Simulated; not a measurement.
# Lu2Cr2O8, PBE: a self-consistent calculation at fixed positions

Program: an electronic-structure code (development build), plane waves with its own PAW datasets. The cell is strained, with displaced atoms. It was generated, and needn't be a real material.

## Input

Lengths are in Å, energies in eV and positions fractional. Keys for the starting density, mixing and convergence are left out.

```yaml
crystal:
  lattice:
    - [-3.457469, 3.564971, 2.978137]
    - [3.470304, -3.562019, 2.989338]
    - [3.388718, 3.493268, -2.974792]
  atoms:
    - { symbol: Lu, position: [0.003312, 0.007657, 0.997921] }
    - { symbol: Lu, position: [0.751872, 0.242037, 0.510519] }
    - { symbol: Cr, position: [0.495908, 0.486268, 0.000926] }
    - { symbol: Cr, position: [0.247171, 0.744993, 0.507003] }
    - { symbol: O, position: [0.504371, 0.318957, 0.180044] }
    - { symbol: O, position: [0.09463, 0.406593, 0.326289] }
    - { symbol: O, position: [0.147815, 0.326486, 0.821705] }
    - { symbol: O, position: [0.077456, 0.754635, 0.684158] }
    - { symbol: O, position: [0.22476, 0.914948, 0.297312] }
    - { symbol: O, position: [0.663568, 0.481619, 0.820358] }
    - { symbol: O, position: [0.612436, 0.913186, 0.68108] }
    - { symbol: O, position: [0.665788, 0.870645, 0.199666] }
kpoints:
  mp_grid: { grid: [4, 4, 4], shift: [0.5, 0.0, 0.5] }
magnetization:
  spin_polarized: false
scf:
  occupations: { method: fermi_dirac }
  lower_state_search: "off"
hamiltonian:
  pseudopotentials: { kind: paw }
  xc: pbe
basis:
  ecutwfc: 420
```

## Result

- Free energy: -40769.1999 eV per cell, -3397.4333 eV per atom (its zero depends on the PAW datasets)
- Energy extrapolated to zero smearing: -40769.0483 eV per cell
- Valence electrons: 126
- k-points at the start of the run: 32
- Spin: not polarised

Electrons near each atom are the smooth valence density's integral over a sphere (radii in Å: Lu 1.40, Cr 1.40, O 0.95). The spheres may overlap, only waves up to 11 Å⁻¹ are summed, and the values aren't ionic charges.

| Atom | Electrons |
|---|---|
| Lu 1 | 23.09 |
| Lu 2 | 23.11 |
| Cr 3 | 17.07 |
| Cr 4 | 17.01 |
| O 5 | 5.83 |
| O 6 | 5.89 |
| O 7 | 5.83 |
| O 8 | 5.88 |
| O 9 | 5.70 |
| O 10 | 5.87 |
| O 11 | 5.78 |
| O 12 | 5.74 |

Long-wave Fourier components of the smooth valence density, as its integral over the cell times exp(-iG·r), in electrons:

| h k l | d, Å | Re | Im |
|---|---|---|---|
| 1 -1 0 | 4.968 | 0.12 | 1.82 |
| 0 0 1 | 4.870 | 0.18 | 1.65 |
| 1 0 0 | 4.559 | 8.04 | 6.36 |
| 0 1 -1 | 4.554 | 6.58 | 5.69 |
| 0 1 0 | 4.511 | 8.63 | -9.60 |
| 1 0 -1 | 4.492 | 8.67 | -9.95 |
| 1 -1 1 | 3.529 | 63.1 | -3.55 |
| 1 -1 -1 | 3.429 | 62.6 | -1.92 |
| 1 1 -1 | 2.984 | -0.02 | -3.73 |
| 1 -2 1 | 2.796 | 1.89 | 4.23 |
| 2 -1 0 | 2.794 | -1.08 | -1.37 |
| 1 0 1 | 2.763 | -1.12 | -1.79 |
| 1 -2 0 | 2.761 | 0.28 | 3.16 |
| 0 1 -2 | 2.757 | 1.10 | -2.85 |

This state isn't known to be the ground state.
